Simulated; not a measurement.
# Ca4O7H8, a composed functional: a self-consistent calculation at fixed positions

Program: an electronic-structure code (development build), plane waves with its own PAW datasets. The cell is a crystal's, with a point defect. It was generated, and needn't be a real material.

## Input

Lengths are in Å, energies in eV and positions fractional. Keys for the starting density, mixing and convergence are left out.

```yaml
crystal:
  lattice:
    - [7.130434, 0.054042, 0.075449]
    - [-3.518415, 6.381861, 0.078858]
    - [0.051507, 0.0919, 4.938223]
  atoms:
    - { symbol: Ca, position: [0.990029, 0.989088, 0.982309] }
    - { symbol: Ca, position: [0.013864, 0.496701, 0.016654] }
    - { symbol: Ca, position: [0.492331, 0.990642, 0.997939] }
    - { symbol: Ca, position: [0.498892, 0.493847, 0.989234] }
    - { symbol: O, position: [0.173082, 0.837128, 0.22349] }
    - { symbol: O, position: [0.663103, 0.33135, 0.238783] }
    - { symbol: O, position: [0.664909, 0.830043, 0.247884] }
    - { symbol: O, position: [0.332962, 0.168041, 0.752931] }
    - { symbol: O, position: [0.333625, 0.686611, 0.783403] }
    - { symbol: O, position: [0.831437, 0.15707, 0.772956] }
    - { symbol: O, position: [0.825024, 0.647222, 0.777552] }
    - { symbol: H, position: [0.174088, 0.347775, 0.414501] }
    - { symbol: H, position: [0.160981, 0.832846, 0.422731] }
    - { symbol: H, position: [0.662041, 0.328736, 0.404556] }
    - { symbol: H, position: [0.667236, 0.832708, 0.405827] }
    - { symbol: H, position: [0.33733, 0.176373, 0.555784] }
    - { symbol: H, position: [0.323699, 0.64648, 0.578412] }
    - { symbol: H, position: [0.850468, 0.177352, 0.597528] }
    - { symbol: H, position: [0.849351, 0.669498, 0.587612] }
kpoints:
  mp_grid: { grid: [3, 3, 4], shift: [0.0, 0.5, 0.5] }
magnetization:
  spin_polarized: false
scf:
  occupations: { method: gaussian, width: 0.0348 }
  lower_state_search: "off"
hamiltonian:
  pseudopotentials: { kind: paw }
  xc:
    exchange: { pbe: { weight: 1.0, kappa: 0.862, mu: 0.1813 } }
    correlation: pbe
basis:
  ecutwfc: 420
```

## Result

- Free energy: -11319.0444 eV per cell, -595.7392 eV per atom (its zero depends on the PAW datasets)
- Energy extrapolated to zero smearing: -11319.0444 eV per cell
- Valence electrons: 90
- k-points at the start of the run: 18
- Spin: not polarised

Electrons near each atom are the smooth valence density's integral over a sphere (radii in Å: Ca 1.40, O 0.95, H 0.66). The spheres may overlap, only waves up to 11 Å⁻¹ are summed, and the values aren't ionic charges.

| Atom | Electrons |
|---|---|
| Ca 1 | 8.53 |
| Ca 2 | 8.48 |
| Ca 3 | 8.61 |
| Ca 4 | 8.49 |
| O 5 | 5.83 |
| O 6 | 5.99 |
| O 7 | 6.03 |
| O 8 | 5.83 |
| O 9 | 5.78 |
| O 10 | 5.94 |
| O 11 | 5.86 |
| H 12 | 0.56 |
| H 13 | 1.01 |
| H 14 | 1.55 |
| H 15 | 1.70 |
| H 16 | 1.04 |
| H 17 | 0.85 |
| H 18 | 1.34 |
| H 19 | 1.11 |

Long-wave Fourier components of the smooth valence density, as its integral over the cell times exp(-iG·r), in electrons:

| h k l | d, Å | Re | Im |
|---|---|---|---|
| 0 1 0 | 6.405 | 2.95 | 5.35 |
| 1 0 0 | 6.267 | -3.45 | 4.04 |
| 1 -1 0 | 6.192 | -3.38 | -4.51 |
| 0 0 1 | 4.935 | 29.7 | 5.75 |
| 0 1 1 | 3.980 | 4.50 | 1.14 |
| 1 0 1 | 3.947 | 4.11 | 2.38 |
| 1 -1 1 | 3.860 | -5.19 | 3.63 |
| 1 -1 -1 | 3.859 | 2.49 | -3.74 |
| 0 1 -1 | 3.842 | -4.20 | 3.37 |
| 1 0 -1 | 3.811 | -3.92 | -2.37 |
| 1 1 0 | 3.687 | 4.78 | -0.24 |
| 1 -2 0 | 3.640 | 4.71 | 2.06 |
| 2 -1 0 | 3.564 | -4.64 | 3.05 |
| 0 2 0 | 3.203 | 5.24 | -1.51 |

This state isn't known to be the ground state.
